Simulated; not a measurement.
# P3As, r2SCAN: a self-consistent calculation at fixed positions

Program: an electronic-structure code (development build), plane waves with its own PAW datasets. The cell is a crystal's, with a point defect. It was generated, and needn't be a real material.

## Input

Lengths are in Å, energies in eV and positions fractional. Keys for the starting density, mixing and convergence are left out.

```yaml
crystal:
  lattice:
    - [2.135834, 1.455498, 0.019471]
    - [2.120117, -1.432463, 0.011548]
    - [-0.048717, -0.018238, -6.557925]
  atoms:
    - { symbol: P, position: [0.288959, 0.584747, 0.856143] }
    - { symbol: As, position: [0.345641, 0.669531, 0.37587] }
    - { symbol: P, position: [0.776655, 0.159723, 0.159366] }
    - { symbol: P, position: [0.605174, 0.228325, 0.598855] }
kpoints:
  mp_grid: { grid: [7, 7, 3], shift: [0.0, 0.0, 0.5] }
magnetization:
  spin_polarized: false
scf:
  occupations: { method: fermi_dirac, width: 0.1356 }
  lower_state_search: "off"
hamiltonian:
  pseudopotentials: { kind: paw }
  xc: r2scan
basis:
  ecutwfc: 500
```

## Result

- Free energy: -7129.2941 eV per cell, -1782.3235 eV per atom (its zero depends on the PAW datasets)
- Energy extrapolated to zero smearing: -7129.2595 eV per cell
- Valence electrons: 30
- k-points at the start of the run: 74
- Spin: not polarised

Electrons near each atom are the smooth valence density's integral over a sphere (radii in Å: P 1.39, As 1.40). The spheres may overlap, only waves up to 11 Å⁻¹ are summed, and the values aren't ionic charges.

| Atom | Electrons |
|---|---|
| P 1 | 5.41 |
| As 2 | 16.47 |
| P 3 | 6.04 |
| P 4 | 6.78 |

Long-wave Fourier components of the smooth valence density, as the integral over the cell of the density times exp(-iG·r), in electrons:

| h k l | d, Å | Re | Im |
|---|---|---|---|
| 0 0 1 | 6.557 | -8.27 | -7.42 |
| 0 0 2 | 3.279 | -0.57 | 8.72 |
| 1 0 0 | 2.402 | -5.74 | -6.42 |
| 0 1 0 | 2.378 | -4.31 | 6.12 |
| 1 0 -1 | 2.264 | 7.54 | 1.71 |
| 1 0 1 | 2.246 | -0.03 | 6.95 |
| 0 1 -1 | 2.238 | -1.99 | -6.44 |
| 0 1 1 | 2.233 | 7.13 | -2.50 |
| 0 0 3 | 2.186 | 4.43 | -4.82 |
| 1 1 0 | 2.128 | 8.87 | 0.39 |
| 1 1 -1 | 2.033 | -4.29 | 5.54 |
| 1 1 1 | 2.015 | -5.79 | -4.70 |
| 1 0 -2 | 1.949 | -6.50 | 3.79 |
| 0 1 -2 | 1.928 | 6.52 | 3.70 |

This state isn't known to be the ground state.
